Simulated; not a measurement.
# Pt4Rh2, PBE with spin-orbit coupling: a self-consistent calculation at fixed positions

Program: an electronic-structure code (development build), plane waves with its own PAW datasets. The cell is a known structure type with other elements put in, at an estimated volume. It was generated, and needn't be a real material.

## Input

Lengths are in Å, energies in eV and positions fractional. Keys for the starting density, mixing and convergence are left out.

```yaml
crystal:
  lattice:
    - [0.0, 3.518163, 3.518163]
    - [3.518163, 0.0, 3.518163]
    - [3.518163, 3.518163, 0.0]
  atoms:
    - { symbol: Pt, position: [0.5, 0.5, 0.5] }
    - { symbol: Pt, position: [0.0, 0.5, 0.5] }
    - { symbol: Pt, position: [0.5, 0.5, 0.0] }
    - { symbol: Pt, position: [0.5, 0.0, 0.5] }
    - { symbol: Rh, position: [0.125, 0.125, 0.125], spin: 1, spin_axis: [0.0, 0.70711, 0.70711] }
    - { symbol: Rh, position: [0.875, 0.875, 0.875], spin: 1, spin_axis: [0.0, 0.70711, 0.70711] }
kpoints:
  mp_grid: { grid: [5, 5, 5], shift: [0.0, 0.0, 0.0] }
magnetization:
  noncollinear: true
  spin_orbit: true
scf:
  occupations: { method: fermi_dirac }
hamiltonian:
  pseudopotentials: { kind: paw_fr }
  xc: pbe
basis:
  ecutwfc: 420
```

## Result

- Free energy: -63036.7092 eV per cell, -10506.1182 eV per atom (its zero depends on the PAW datasets)
- Energy extrapolated to zero smearing: -63036.5653 eV per cell
- Valence electrons: 106
- k-points at the start of the run: 27
- Spin: spinor wavefunctions
- Total spin moment of the cell: about (0.0, 1.2, 1.2) μB

Electrons near each atom are the smooth valence density's integral over a sphere (radii in Å: Pt 1.40, Rh 1.40). The spheres may overlap, only waves up to 11 Å⁻¹ are summed, and the values aren't ionic charges. The spin moments are the program's own, under a smooth weight round each atom that overlaps its neighbours', so an atom can show some of a neighbour's spin and they needn't add up to the total.

| Atom | Electrons | Spin moment (x, y, z), μB |
|---|---|---|
| Pt 1 | 17.58 | 0.00, 0.07, 0.07 |
| Pt 2 | 17.58 | 0.00, 0.07, 0.07 |
| Pt 3 | 17.58 | 0.00, 0.07, 0.07 |
| Pt 4 | 17.58 | 0.00, 0.07, 0.07 |
| Rh 5 | 16.05 | 0.00, 0.42, 0.42 |
| Rh 6 | 16.05 | 0.00, 0.42, 0.42 |

Long-wave Fourier components of the smooth valence density, as its integral over the cell times exp(-iG·r), in electrons:

| h k l | d, Å | Re | Im |
|---|---|---|---|
| 0 0 1 | 4.062 | -8.44 | 0.00 |
| 0 1 0 | 4.062 | -8.44 | 0.00 |
| 1 0 0 | 4.062 | -8.44 | 0.00 |
| 1 1 1 | 4.062 | 8.44 | 0.00 |
| 0 1 -1 | 2.488 | 17.7 | 0.00 |
| 1 0 -1 | 2.488 | 17.7 | 0.00 |
| 1 1 2 | 2.488 | -17.7 | 0.00 |
| 1 2 1 | 2.488 | -17.7 | 0.00 |
| 1 -1 0 | 2.488 | 17.7 | 0.00 |
| 2 1 1 | 2.488 | -17.7 | 0.00 |
| 0 1 2 | 2.122 | -24.3 | 0.00 |
| 0 2 1 | 2.122 | -24.3 | 0.00 |
| 1 0 2 | 2.122 | -24.3 | 0.00 |
| 1 1 -1 | 2.122 | 24.3 | 0.00 |

This state isn't known to be the ground state.
